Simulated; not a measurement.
# CoO3Ca2, PBE: a self-consistent calculation at fixed positions

Program: an electronic-structure code (development build), plane waves with its own PAW datasets. The cell is strained, with displaced atoms. It was generated, and needn't be a real material.

## Input

Lengths are in Å, energies in eV and positions fractional. Keys for the starting density, mixing and convergence are left out.

```yaml
crystal:
  lattice:
    - [2.346303, 2.346001, -0.066264]
    - [2.401645, -2.404691, 0.102243]
    - [1.428173, 0.378186, -11.070481]
  atoms:
    - { symbol: Co, position: [0.711458, 0.740237, 0.505601], spin: 3, spin_axis: [0.70701, 0.70692, -0.01997] }
    - { symbol: O, position: [0.18573, 0.202422, 0.499032] }
    - { symbol: O, position: [0.868762, 0.816311, 0.331108] }
    - { symbol: Ca, position: [0.301636, 0.371382, 0.281403] }
    - { symbol: Ca, position: [0.206002, 0.194805, 0.706687] }
    - { symbol: O, position: [0.726016, 0.662286, 0.683085] }
kpoints:
  mp_grid: { grid: [6, 5, 2], shift: [0.5, 0.0, 0.5] }
magnetization:
  noncollinear: true
  spin_orbit: false
scf:
  occupations: { method: fermi_dirac }
hamiltonian:
  pseudopotentials: { kind: paw }
  xc: pbe
basis:
  ecutwfc: 420
```

## Result

The moments were held by a constraint that the input above leaves out: spin_locking {"lock_directions": true}.

- Free energy: -10465.3324 eV per cell, -1744.2221 eV per atom (its zero depends on the PAW datasets)
- Energy extrapolated to zero smearing: -10465.2736 eV per cell
- Valence electrons: 55
- k-points at the start of the run: 30
- Spin: spinor wavefunctions
- Total spin moment of the cell: about (2.2, 2.2, -0.1) μB

Electrons near each atom are the smooth valence density's integral over a sphere (radii in Å: Co 1.39, O 0.95, Ca 1.40). The spheres may overlap, only waves up to 11 Å⁻¹ are summed, and the values aren't ionic charges. The spin moments are the program's own, under a smooth weight round each atom that overlaps its neighbours', so an atom can show some of a neighbour's spin and they needn't add up to the total.

| Atom | Electrons | Spin moment (x, y, z), μB |
|---|---|---|
| Co 1 | 16.30 | 1.79, 1.79, -0.05 |
| O 2 | 5.54 | 0.24, 0.24, -0.01 |
| O 3 | 5.66 | 0.14, 0.14, 0.00 |
| Ca 4 | 8.62 | 0.01, 0.01, 0.00 |
| Ca 5 | 8.63 | 0.00, 0.00, 0.00 |
| O 6 | 5.65 | 0.12, 0.12, 0.00 |

Long-wave Fourier components of the smooth valence density, as its integral over the cell times exp(-iG·r), in electrons:

| h k l | d, Å | Re | Im |
|---|---|---|---|
| 0 0 1 | 11.060 | -32.2 | 0.63 |
| 0 0 2 | 5.530 | -0.21 | -1.47 |
| 0 0 3 | 3.687 | 0.11 | 0.95 |
| 0 1 0 | 3.398 | -2.13 | 6.84 |
| 1 0 0 | 3.289 | 1.05 | 4.95 |
| 0 1 1 | 3.282 | 0.54 | -7.67 |
| 1 0 1 | 3.275 | -1.90 | -9.29 |
| 0 1 -1 | 3.215 | -1.07 | -11.6 |
| 1 0 -1 | 3.043 | 1.59 | -8.58 |
| 1 0 2 | 3.010 | -1.38 | 14.5 |
| 0 1 2 | 2.944 | 2.21 | 12.2 |
| 0 1 -2 | 2.848 | 3.92 | 10.3 |
| 0 0 4 | 2.765 | 20.1 | -0.24 |
| 1 0 -2 | 2.673 | -2.56 | 10.1 |
